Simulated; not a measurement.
# Y2Au2Ge2, r2SCAN: a self-consistent calculation at fixed positions

Program: an electronic-structure code (development build), plane waves with its own PAW datasets. The cell is a known structure type with other elements put in, at an estimated volume. It was generated, and needn't be a real material.

## Input

Lengths are in Å, energies in eV and positions fractional. Keys for the starting density, mixing and convergence are left out.

```yaml
crystal:
  lattice:
    - [4.357255, 0.0, 0.0]
    - [-2.178627, 3.773498, 0.0]
    - [0.0, 0.0, 7.968933]
  atoms:
    - { symbol: "Y", position: [0.0, 0.0, 0.0096] }
    - { symbol: "Y", position: [0.0, 0.0, 0.5096] }
    - { symbol: Au, position: [0.3333, 0.6667, 0.25] }
    - { symbol: Au, position: [0.6666, 0.3333, 0.75] }
    - { symbol: Ge, position: [0.3333, 0.6667, 0.7773] }
    - { symbol: Ge, position: [0.6666, 0.3333, 0.2773] }
kpoints:
  mp_grid: { grid: [5, 5, 3], shift: [0.0, 0.0, 0.5] }
magnetization:
  spin_polarized: false
scf:
  occupations: { method: fermi_dirac }
  lower_state_search: "off"
hamiltonian:
  pseudopotentials: { kind: paw }
  xc: r2scan
basis:
  ecutwfc: 500
```

## Result

- Free energy: -42657.7021 eV per cell, -7109.6170 eV per atom (its zero depends on the PAW datasets)
- Energy extrapolated to zero smearing: -42657.6712 eV per cell
- Valence electrons: 88
- k-points at the start of the run: 24
- Spin: not polarised

Electrons near each atom are the smooth valence density's integral over a sphere (radii in Å: Y 1.40, Au 1.40, Ge 1.40). The spheres may overlap, only waves up to 11 Å⁻¹ are summed, and the values aren't ionic charges.

| Atom | Electrons |
|---|---|
| Y 1 | 8.74 |
| Y 2 | 8.74 |
| Au 3 | 18.09 |
| Au 4 | 18.09 |
| Ge 5 | 13.23 |
| Ge 6 | 13.23 |

Long-wave Fourier components of the smooth valence density, as its integral over the cell times exp(-iG·r), in electrons:

| h k l | d, Å | Re | Im |
|---|---|---|---|
| 0 0 2 | 3.985 | -36.0 | 5.87 |
| 0 1 0 | 3.773 | -11.8 | 0.00 |
| 1 -1 0 | 3.773 | -11.8 | -0.01 |
| 1 0 0 | 3.773 | -11.8 | -0.01 |
| 0 1 1 | 3.410 | 4.73 | 3.13 |
| 0 1 -1 | 3.410 | -4.73 | 3.13 |
| 1 -1 1 | 3.410 | 4.73 | 3.13 |
| 1 -1 -1 | 3.410 | -4.73 | 3.13 |
| 1 0 1 | 3.410 | -4.73 | -3.13 |
| 1 0 -1 | 3.410 | 4.73 | -3.13 |
| 0 1 2 | 2.740 | 28.5 | -4.22 |
| 0 1 -2 | 2.740 | 28.5 | 4.22 |
| 1 0 2 | 2.740 | 28.5 | -4.21 |
| 1 0 -2 | 2.740 | 28.5 | 4.23 |

This state isn't known to be the ground state.
